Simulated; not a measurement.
# PtK3, r2SCAN: a self-consistent calculation at fixed positions

Program: an electronic-structure code (development build), plane waves with its own PAW datasets. The cell is a known structure type with other elements put in, at an estimated volume. It was generated, and needn't be a real material.

## Input

Lengths are in Å, energies in eV and positions fractional. Keys for the starting density, mixing and convergence are left out.

```yaml
crystal:
  lattice:
    - [5.062471, 0.0, 0.0]
    - [0.0, 5.062471, 0.0]
    - [0.0, 0.0, 5.062471]
  atoms:
    - { symbol: Pt, position: [0.0, 0.0, 0.0] }
    - { symbol: K, position: [0.0, 0.5, 0.5] }
    - { symbol: K, position: [0.5, 0.0, 0.5] }
    - { symbol: K, position: [0.5, 0.5, 0.0] }
kpoints:
  mp_grid: { grid: [4, 4, 4], shift: [0.0, 0.0, 0.0] }
magnetization:
  spin_polarized: false
scf:
  occupations: { method: fermi_dirac }
  lower_state_search: "off"
hamiltonian:
  pseudopotentials: { kind: paw }
  xc: r2scan
basis:
  ecutwfc: 500
```

## Result

- Free energy: -17163.5602 eV per cell, -4290.8900 eV per atom (its zero depends on the PAW datasets)
- Energy extrapolated to zero smearing: -17163.5242 eV per cell
- Valence electrons: 45
- k-points at the start of the run: 10
- Spin: not polarised

Electrons near each atom are the smooth valence density's integral over a sphere (radii in Å: Pt 1.40, K 1.40). The spheres may overlap, only waves up to 11 Å⁻¹ are summed, and the values aren't ionic charges.

| Atom | Electrons |
|---|---|
| Pt 1 | 16.86 |
| K 2 | 7.86 |
| K 3 | 7.86 |
| K 4 | 7.86 |

Long-wave Fourier components of the smooth valence density, as its integral over the cell times exp(-iG·r), in electrons:

| h k l | d, Å | Re | Im |
|---|---|---|---|
| 0 0 1 | 5.062 | 8.30 | 0.00 |
| 0 1 0 | 5.062 | 8.30 | 0.00 |
| 1 0 0 | 5.062 | 8.30 | 0.00 |
| 0 1 1 | 3.580 | 6.92 | 0.00 |
| 0 1 -1 | 3.580 | 6.92 | 0.00 |
| 1 0 1 | 3.580 | 6.92 | 0.00 |
| 1 0 -1 | 3.580 | 6.92 | 0.00 |
| 1 1 0 | 3.580 | 6.92 | 0.00 |
| 1 -1 0 | 3.580 | 6.92 | 0.00 |
| 1 1 1 | 2.923 | 25.3 | 0.00 |
| 1 1 -1 | 2.923 | 25.3 | 0.00 |
| 1 -1 1 | 2.923 | 25.3 | 0.00 |
| 1 -1 -1 | 2.923 | 25.3 | 0.00 |
| 0 0 2 | 2.531 | 21.8 | 0.00 |

This state isn't known to be the ground state.
